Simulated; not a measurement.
# ZrRb2Cl6, a composed functional: a self-consistent calculation at fixed positions

Program: an electronic-structure code (development build), plane waves with its own PAW datasets. The cell is a known structure type with other elements put in, at an estimated volume, with no exact symmetry. It was generated, and needn't be a real material.

## Input

Lengths are in Å, energies in eV and positions fractional. Keys for the starting density, mixing and convergence are left out.

```yaml
crystal:
  lattice:
    - [-0.00325827, 5.12822739, 5.11213085]
    - [5.09020361, 0.00933746, 5.09953511]
    - [5.09069663, 5.11612367, 0.00884544]
  atoms:
    - { symbol: Zr, position: [0.011358, 0.013339, 0.998336] }
    - { symbol: Rb, position: [0.270421, 0.244524, 0.243503] }
    - { symbol: Rb, position: [0.746991, 0.752325, 0.775696] }
    - { symbol: Cl, position: [0.746045, 0.242942, 0.248847] }
    - { symbol: Cl, position: [0.249066, 0.766102, 0.255618] }
    - { symbol: Cl, position: [0.268532, 0.720459, 0.813] }
    - { symbol: Cl, position: [0.781841, 0.216407, 0.758271] }
    - { symbol: Cl, position: [0.251712, 0.254137, 0.750717] }
    - { symbol: Cl, position: [0.770737, 0.762466, 0.224971] }
kpoints:
  mp_grid: { grid: [3, 3, 3], shift: [0.5, 0.0, 0.0] }
magnetization:
  spin_polarized: false
scf:
  occupations: { method: fermi_dirac }
  lower_state_search: "off"
hamiltonian:
  pseudopotentials: { kind: paw }
  xc: { exchange: pbe, correlation: pbe }
basis:
  ecutwfc: 420
```

## Result

- Free energy: -17213.1441 eV per cell, -1912.5716 eV per atom (its zero depends on the PAW datasets)
- Energy extrapolated to zero smearing: -17213.1441 eV per cell
- Valence electrons: 72
- k-points at the start of the run: 14
- Spin: not polarised

Electrons near each atom are the smooth valence density's integral over a sphere (radii in Å: Zr 1.40, Rb 1.40, Cl 1.28). The spheres may overlap, only waves up to 11 Å⁻¹ are summed, and the values aren't ionic charges.

| Atom | Electrons |
|---|---|
| Zr 1 | 10.00 |
| Rb 2 | 7.44 |
| Rb 3 | 7.44 |
| Cl 4 | 6.25 |
| Cl 5 | 6.23 |
| Cl 6 | 6.25 |
| Cl 7 | 6.26 |
| Cl 8 | 6.24 |
| Cl 9 | 6.24 |

Long-wave Fourier components of the smooth valence density, as the integral over the cell of the density times exp(-iG·r), in electrons:

| h k l | d, Å | Re | Im |
|---|---|---|---|
| 1 0 0 | 5.904 | 9.49 | -0.76 |
| 1 1 1 | 5.899 | 10.5 | -1.50 |
| 0 0 1 | 5.885 | 14.2 | -0.44 |
| 0 1 0 | 5.885 | 11.1 | -0.68 |
| 1 0 1 | 5.117 | 6.51 | 0.03 |
| 1 1 0 | 5.101 | 6.96 | 0.88 |
| 0 1 1 | 5.092 | 7.06 | 1.27 |
| 2 1 1 | 3.620 | 7.84 | -1.93 |
| 1 -1 0 | 3.611 | 8.84 | 1.97 |
| 1 1 2 | 3.609 | 9.23 | 1.35 |
| 0 1 -1 | 3.605 | 7.83 | 2.89 |
| 1 0 -1 | 3.605 | 8.46 | -0.99 |
| 1 2 1 | 3.603 | 8.00 | -1.88 |
| 2 0 1 | 3.088 | 2.66 | 0.24 |

This state isn't known to be the ground state.
